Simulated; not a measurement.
# CuMoS2, LDA: a self-consistent calculation at fixed positions

Program: an electronic-structure code (development build), plane waves with its own PAW datasets. The cell is a known structure type with other elements put in, at an estimated volume. It was generated, and needn't be a real material.

## Input

Lengths are in Å, energies in eV and positions fractional. Keys for the starting density, mixing and convergence are left out.

```yaml
crystal:
  lattice:
    - [3.5577816, 0.0, 0.0]
    - [-1.7788908, 3.08113183, 0.0]
    - [0.0, -2.0540842, 6.36943319]
  atoms:
    - { symbol: Cu, position: [0.1481, 0.2962, 0.4443], spin: 1, spin_axis: [0.0, -0.30693, 0.95173] }
    - { symbol: Mo, position: [0.0, 0.0, 0.0], spin: 2, spin_axis: [0.0, -0.30693, 0.95173] }
    - { symbol: S, position: [0.2657, 0.5314, 0.7971] }
    - { symbol: S, position: [0.7425, 0.485, 0.2275] }
kpoints:
  mp_grid: { grid: [6, 6, 3], shift: [0.0, 0.0, 0.5] }
magnetization:
  noncollinear: true
  spin_orbit: false
scf:
  occupations: { method: fermi_dirac }
hamiltonian:
  pseudopotentials: { kind: paw }
  xc: lda
basis:
  ecutwfc: 420
```

## Result

- Free energy: -13138.8295 eV per cell, -3284.7074 eV per atom (its zero depends on the PAW datasets)
- Energy extrapolated to zero smearing: -13138.7730 eV per cell
- Valence electrons: 45
- k-points at the start of the run: 34
- Spin: spinor wavefunctions, with every site's spin moment under 0.01 μB

Electrons near each atom are the smooth valence density's integral over a sphere (radii in Å: Cu 1.40, Mo 1.40, S 1.32). The spheres may overlap, only waves up to 11 Å⁻¹ are summed, and the values aren't ionic charges.

| Atom | Electrons |
|---|---|
| Cu 1 | 18.52 |
| Mo 2 | 12.69 |
| S 3 | 5.54 |
| S 4 | 5.50 |

Long-wave Fourier components of the smooth valence density, as its integral over the cell times exp(-iG·r), in electrons:

| h k l | d, Å | Re | Im |
|---|---|---|---|
| 0 0 1 | 6.369 | -2.50 | -6.22 |
| 0 0 2 | 3.185 | 14.4 | 10.4 |
| 0 1 -1 | 3.042 | 16.2 | 11.7 |
| 1 0 0 | 3.042 | 16.2 | -11.7 |
| 1 -1 0 | 3.042 | 16.2 | 11.7 |
| 0 1 0 | 2.932 | -1.53 | -13.5 |
| 1 0 -1 | 2.932 | -1.53 | 13.5 |
| 1 -1 1 | 2.932 | -1.53 | -13.5 |
| 1 0 1 | 2.589 | -1.20 | 7.03 |
| 1 -1 -1 | 2.589 | -1.20 | -7.03 |
| 0 1 -2 | 2.589 | -1.20 | -7.03 |
| 0 1 1 | 2.399 | 3.93 | 13.0 |
| 1 0 -2 | 2.399 | 3.93 | -13.0 |
| 1 -1 2 | 2.399 | 3.93 | 13.0 |

This state isn't known to be the ground state.
